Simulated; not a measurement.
# B2Co3Hf, RPBE: a self-consistent calculation at fixed positions

Program: an electronic-structure code (development build), plane waves with its own PAW datasets. The cell is strained, with displaced atoms. It was generated, and needn't be a real material.

## Input

Lengths are in Å, energies in eV and positions fractional. Keys for the starting density, mixing and convergence are left out.

```yaml
crystal:
  lattice:
    - [2.387787, 4.13275, -0.060117]
    - [-2.44225, 4.164194, 0.036434]
    - [-0.060564, -0.008577, 2.970604]
  atoms:
    - { symbol: B, position: [0.33655, 0.330533, 0.000811] }
    - { symbol: B, position: [0.652837, 0.665707, 0.979432] }
    - { symbol: Co, position: [0.5056, 0.497482, 0.505239], spin: 3, spin_axis: [-0.21257, -0.77548, -0.59451] }
    - { symbol: Co, position: [0.510783, 0.98529, 0.492007], spin: 3, spin_axis: [0.03012, 0.50968, 0.85983] }
    - { symbol: Co, position: [0.013452, 0.483543, 0.487652], spin: 3, spin_axis: [0.29988, -0.74516, -0.59565] }
    - { symbol: Hf, position: [0.995982, 0.006072, 0.994584] }
kpoints:
  mp_grid: { grid: [4, 4, 6], shift: [0.0, 0.0, 0.5] }
magnetization:
  noncollinear: true
  spin_orbit: false
scf:
  occupations: { method: fermi_dirac }
hamiltonian:
  pseudopotentials: { kind: paw }
  xc: rpbe
basis:
  ecutwfc: 420
```

## Result

- Free energy: -31443.8688 eV per cell, -5240.6448 eV per atom (its zero depends on the PAW datasets)
- Energy extrapolated to zero smearing: -31443.8153 eV per cell
- Valence electrons: 83
- k-points at the start of the run: 96
- Spin: spinor wavefunctions, with every site's spin moment under 0.01 μB

Electrons near each atom are the smooth valence density's integral over a sphere (radii in Å: B 1.15, Co 1.39, Hf 1.40). The spheres may overlap, only waves up to 11 Å⁻¹ are summed, and the values aren't ionic charges.

| Atom | Electrons |
|---|---|
| B 1 | 3.27 |
| B 2 | 3.33 |
| Co 3 | 17.81 |
| Co 4 | 17.71 |
| Co 5 | 17.67 |
| Hf 6 | 24.07 |

Long-wave Fourier components of the smooth valence density, as its integral over the cell times exp(-iG·r), in electrons:

| h k l | d, Å | Re | Im |
|---|---|---|---|
| 0 1 0 | 4.196 | 4.29 | -1.21 |
| 1 0 0 | 4.148 | 4.04 | 0.71 |
| 1 1 0 | 4.148 | 4.41 | -1.27 |
| 0 0 1 | 2.969 | -17.7 | -0.42 |
| 0 1 1 | 2.461 | 25.0 | 0.08 |
| 1 0 -1 | 2.459 | 25.3 | 0.38 |
| 1 1 -1 | 2.421 | 24.8 | -1.77 |
| 1 -1 0 | 2.413 | 5.66 | 4.29 |
| 1 2 0 | 2.413 | 5.32 | -0.56 |
| 1 1 1 | 2.407 | 24.9 | 2.71 |
| 0 1 -1 | 2.388 | 24.7 | -0.64 |
| 2 1 0 | 2.386 | 5.26 | 1.20 |
| 1 0 1 | 2.372 | 24.3 | -0.12 |
| 0 2 0 | 2.098 | 41.5 | 3.21 |

This state isn't known to be the ground state.
